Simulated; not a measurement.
# K2S8Ce2Si2, r2SCAN: a self-consistent calculation at fixed positions

Program: an electronic-structure code (development build), plane waves with its own PAW datasets. The cell is a slab in vacuum. It was generated, and needn't be a real material.

## Input

Lengths are in Å, energies in eV and positions fractional. Keys for the starting density, mixing and convergence are left out.

```yaml
crystal:
  lattice:
    - [10.937382, 0.0, 0.0]
    - [-1.549442, -6.405918, 0.0]
    - [0.0, 0.0, 20.50180833]
  atoms:
    - { symbol: K, position: [0.861633, 0.679249, 0.41459757] }
    - { symbol: K, position: [0.747045, 0.142353, 0.58540243] }
    - { symbol: S, position: [0.98474, 0.890016, 0.56876968] }
    - { symbol: S, position: [0.443741, 0.882061, 0.55741353] }
    - { symbol: S, position: [0.634975, 0.956378, 0.42998785] }
    - { symbol: S, position: [0.173316, 0.953411, 0.44462442] }
    - { symbol: Ce, position: [0.182473, 0.645876, 0.5454776] }
    - { symbol: Ce, position: [0.431096, 0.16477, 0.45380672] }
    - { symbol: Si, position: [0.101121, 0.110155, 0.5182767] }
    - { symbol: Si, position: [0.511275, 0.715695, 0.48219897] }
    - { symbol: S, position: [0.00638, 0.329666, 0.47972027] }
    - { symbol: S, position: [0.606692, 0.496354, 0.52143617] }
    - { symbol: S, position: [0.24045, 0.239525, 0.57951738] }
    - { symbol: S, position: [0.363629, 0.569049, 0.42230986] }
kpoints:
  mp_grid: { grid: [2, 3, 1], shift: [0.5, 0.0, 0.0] }
magnetization:
  spin_polarized: false
scf:
  occupations: { method: fermi_dirac }
  lower_state_search: standard
hamiltonian:
  pseudopotentials: { kind: paw }
  xc: r2scan
efield:
  axis: 3
  dipole_correction: true
  amplitude: 0.183
basis:
  ecutwfc: 500
```

## Result

- Free energy: -24807.8957 eV per cell, -1771.9926 eV per atom (its zero depends on the PAW datasets)
- Energy extrapolated to zero smearing: -24807.6063 eV per cell
- Valence electrons: 98
- k-points at the start of the run: 3
- Spin: not polarised

Electrons near each atom are the smooth valence density's integral over a sphere (radii in Å: K 1.40, S 1.32, Ce 1.40, Si 1.40). The spheres may overlap, only waves up to 11 Å⁻¹ are summed, and the values aren't ionic charges.

| Atom | Electrons |
|---|---|
| K 1 | 7.78 |
| K 2 | 7.78 |
| S 3 | 5.54 |
| S 4 | 5.49 |
| S 5 | 5.43 |
| S 6 | 5.53 |
| Ce 7 | 9.20 |
| Ce 8 | 9.22 |
| Si 9 | 4.64 |
| Si 10 | 4.23 |
| S 11 | 5.45 |
| S 12 | 5.42 |
| S 13 | 5.51 |
| S 14 | 5.45 |

Long-wave Fourier components of the smooth valence density, as its integral over the cell times exp(-iG·r), in electrons:

| h k l | d, Å | Re | Im |
|---|---|---|---|
| 0 0 1 | 20.502 | -89.3 | 0.01 |
| 1 0 0 | 10.631 | -3.83 | -10.5 |
| 0 0 2 | 10.251 | 66.3 | -0.04 |
| 1 0 1 | 9.438 | 5.21 | 14.1 |
| 1 0 -1 | 9.438 | 2.29 | 6.79 |
| 1 0 2 | 7.379 | -6.02 | -16.4 |
| 1 0 -2 | 7.379 | -1.04 | -3.75 |
| 0 0 3 | 6.834 | -36.3 | 0.07 |
| 0 1 0 | 6.406 | 7.97 | 3.34 |
| 1 -1 0 | 6.165 | -2.23 | -1.26 |
| 0 1 1 | 6.114 | -2.68 | -0.17 |
| 0 1 -1 | 6.114 | -10.9 | -5.47 |
| 1 -1 1 | 5.904 | -1.87 | -1.59 |
| 1 -1 -1 | 5.904 | 6.46 | 4.26 |

This state isn't known to be the ground state.
